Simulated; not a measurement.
# Co2Zr2Cl12, PBE: a self-consistent calculation at fixed positions

Program: an electronic-structure code (development build), plane waves with its own PAW datasets. The cell is a known structure type with other elements put in, at an estimated volume. It was generated, and needn't be a real material.

## Input

Lengths are in Å, energies in eV and positions fractional. Keys for the starting density, mixing and convergence are left out.

```yaml
crystal:
  lattice:
    - [3.46749423, 2.00196069, 5.91322437]
    - [-3.46749323, 6.00588107, 0.0]
    - [10.40248068, -2.00196069, -5.91322437]
  atoms:
    - { symbol: Co, position: [0.0, 0.0, 0.0] }
    - { symbol: Co, position: [0.5, 0.0, 0.5] }
    - { symbol: Zr, position: [0.0, 0.5, 0.5] }
    - { symbol: Zr, position: [0.5, 0.5, 0.0] }
    - { symbol: Cl, position: [0.21, 0.249, 0.958] }
    - { symbol: Cl, position: [0.71, 0.249, 0.458] }
    - { symbol: Cl, position: [0.0015, 0.667, 0.7495] }
    - { symbol: Cl, position: [0.5015, 0.667, 0.2495] }
    - { symbol: Cl, position: [0.2925, 0.832, 0.0405] }
    - { symbol: Cl, position: [0.7925, 0.832, 0.5405] }
    - { symbol: Cl, position: [0.29, 0.751, 0.542] }
    - { symbol: Cl, position: [0.79, 0.751, 0.042] }
    - { symbol: Cl, position: [0.4985, 0.333, 0.7505] }
    - { symbol: Cl, position: [0.9985, 0.333, 0.2505] }
    - { symbol: Cl, position: [0.2075, 0.168, 0.4595] }
    - { symbol: Cl, position: [0.7075, 0.168, 0.9595] }
kpoints:
  mp_grid: { grid: [3, 3, 2], shift: [0.0, 0.5, 0.0] }
magnetization:
  spin_polarized: false
scf:
  occupations: { method: gaussian, width: 0.2847 }
hamiltonian:
  pseudopotentials: { kind: paw }
  xc: pbe
basis:
  ecutwfc: 420
```

## Result

- Free energy: -31590.9709 eV per cell, -1974.4357 eV per atom (its zero depends on the PAW datasets)
- Energy extrapolated to zero smearing: -31590.6422 eV per cell
- Valence electrons: 142
- k-points at the start of the run: 10
- Spin: not polarised

Electrons near each atom are the smooth valence density's integral over a sphere (radii in Å: Co 1.39, Zr 1.40, Cl 1.28). The spheres may overlap, only waves up to 11 Å⁻¹ are summed, and the values aren't ionic charges.

| Atom | Electrons |
|---|---|
| Co 1 | 15.91 |
| Co 2 | 15.91 |
| Zr 3 | 9.75 |
| Zr 4 | 9.75 |
| Cl 5 | 6.18 |
| Cl 6 | 6.18 |
| Cl 7 | 6.18 |
| Cl 8 | 6.18 |
| Cl 9 | 6.18 |
| Cl 10 | 6.18 |
| Cl 11 | 6.18 |
| Cl 12 | 6.18 |
| Cl 13 | 6.18 |
| Cl 14 | 6.18 |
| Cl 15 | 6.18 |
| Cl 16 | 6.18 |

Long-wave Fourier components of the smooth valence density, as its integral over the cell times exp(-iG·r), in electrons:

| h k l | d, Å | Re | Im |
|---|---|---|---|
| 1 0 -1 | 5.913 | 11.0 | 0.00 |
| 0 1 0 | 5.689 | 12.0 | 0.00 |
| 1 0 1 | 5.689 | 12.0 | 0.00 |
| 0 1 -2 | 5.689 | 12.0 | 0.00 |
| 1 1 -1 | 4.973 | 62.6 | 0.00 |
| 0 0 2 | 4.973 | 62.6 | 0.00 |
| 1 -1 1 | 4.973 | 62.6 | 0.00 |
| 1 -1 -1 | 3.568 | 27.6 | 0.00 |
| 2 0 0 | 3.568 | 27.6 | 0.00 |
| 1 1 -3 | 3.568 | 27.6 | 0.00 |
| 1 1 1 | 3.467 | 19.4 | 0.00 |
| 0 2 -2 | 3.467 | 19.4 | 0.00 |
| 1 -1 3 | 3.467 | 19.4 | 0.00 |
| 2 1 -2 | 3.055 | 13.1 | 0.00 |

This state isn't known to be the ground state.
